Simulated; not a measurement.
# Ge2Br6Rb2, r2SCAN: a self-consistent calculation at fixed positions

Program: an electronic-structure code (development build), plane waves with its own PAW datasets. The cell is a known structure type with other elements put in, at an estimated volume. It was generated, and needn't be a real material.

## Input

Lengths are in Å, energies in eV and positions fractional. Keys for the starting density, mixing and convergence are left out.

```yaml
crystal:
  lattice:
    - [8.301819, 0.0, 0.0]
    - [0.0, 7.213686, 0.0]
    - [-1.695855, 0.0, 5.784387]
  atoms:
    - { symbol: Ge, position: [0.1205, 0.25, 0.0738] }
    - { symbol: Ge, position: [0.8795, 0.75, 0.9262] }
    - { symbol: Br, position: [0.1256, 0.25, 0.6761] }
    - { symbol: Br, position: [0.8744, 0.75, 0.3239] }
    - { symbol: Br, position: [0.3233, 0.0062, 0.1878] }
    - { symbol: Br, position: [0.6767, 0.5062, 0.8122] }
    - { symbol: Br, position: [0.6767, 0.9938, 0.8122] }
    - { symbol: Br, position: [0.3233, 0.4938, 0.1878] }
    - { symbol: Rb, position: [0.7057, 0.25, 0.3257] }
    - { symbol: Rb, position: [0.2943, 0.75, 0.6743] }
kpoints:
  mp_grid: { grid: [3, 3, 3], shift: [0.0, 0.5, 0.0] }
magnetization:
  spin_polarized: false
scf:
  occupations: { method: fermi_dirac, width: 0.0488 }
  lower_state_search: "off"
hamiltonian:
  pseudopotentials: { kind: paw }
  xc: r2scan
basis:
  ecutwfc: 500
```

## Result

- Free energy: -31930.7132 eV per cell, -3193.0713 eV per atom (its zero depends on the PAW datasets)
- Energy extrapolated to zero smearing: -31930.7132 eV per cell
- Valence electrons: 88
- k-points at the start of the run: 10
- Spin: not polarised

Electrons near each atom are the smooth valence density's integral over a sphere (radii in Å: Ge 1.40, Br 1.40, Rb 1.40). The spheres may overlap, only waves up to 11 Å⁻¹ are summed, and the values aren't ionic charges.

| Atom | Electrons |
|---|---|
| Ge 1 | 12.83 |
| Ge 2 | 12.83 |
| Br 3 | 6.12 |
| Br 4 | 6.12 |
| Br 5 | 6.14 |
| Br 6 | 6.14 |
| Br 7 | 6.14 |
| Br 8 | 6.14 |
| Rb 9 | 7.45 |
| Rb 10 | 7.45 |

Long-wave Fourier components of the smooth valence density, as its integral over the cell times exp(-iG·r), in electrons:

| h k l | d, Å | Re | Im |
|---|---|---|---|
| 1 0 0 | 7.966 | 12.4 | 0.00 |
| 0 0 1 | 5.784 | 19.1 | 0.00 |
| 1 0 -1 | 5.469 | 17.3 | 0.00 |
| 1 1 0 | 5.347 | -11.9 | 0.00 |
| 1 -1 0 | 5.347 | 11.9 | 0.00 |
| 0 1 1 | 4.513 | -13.2 | 0.00 |
| 0 1 -1 | 4.513 | 13.2 | 0.00 |
| 1 1 -1 | 4.358 | -18.0 | 0.00 |
| 1 -1 -1 | 4.358 | 18.0 | 0.00 |
| 1 0 1 | 4.157 | 3.94 | 0.00 |
| 2 0 0 | 3.983 | -18.5 | 0.00 |
| 2 0 -1 | 3.821 | -3.05 | 0.00 |
| 0 2 0 | 3.607 | -23.5 | 0.00 |
| 1 1 1 | 3.602 | -14.3 | 0.00 |

This state isn't known to be the ground state.
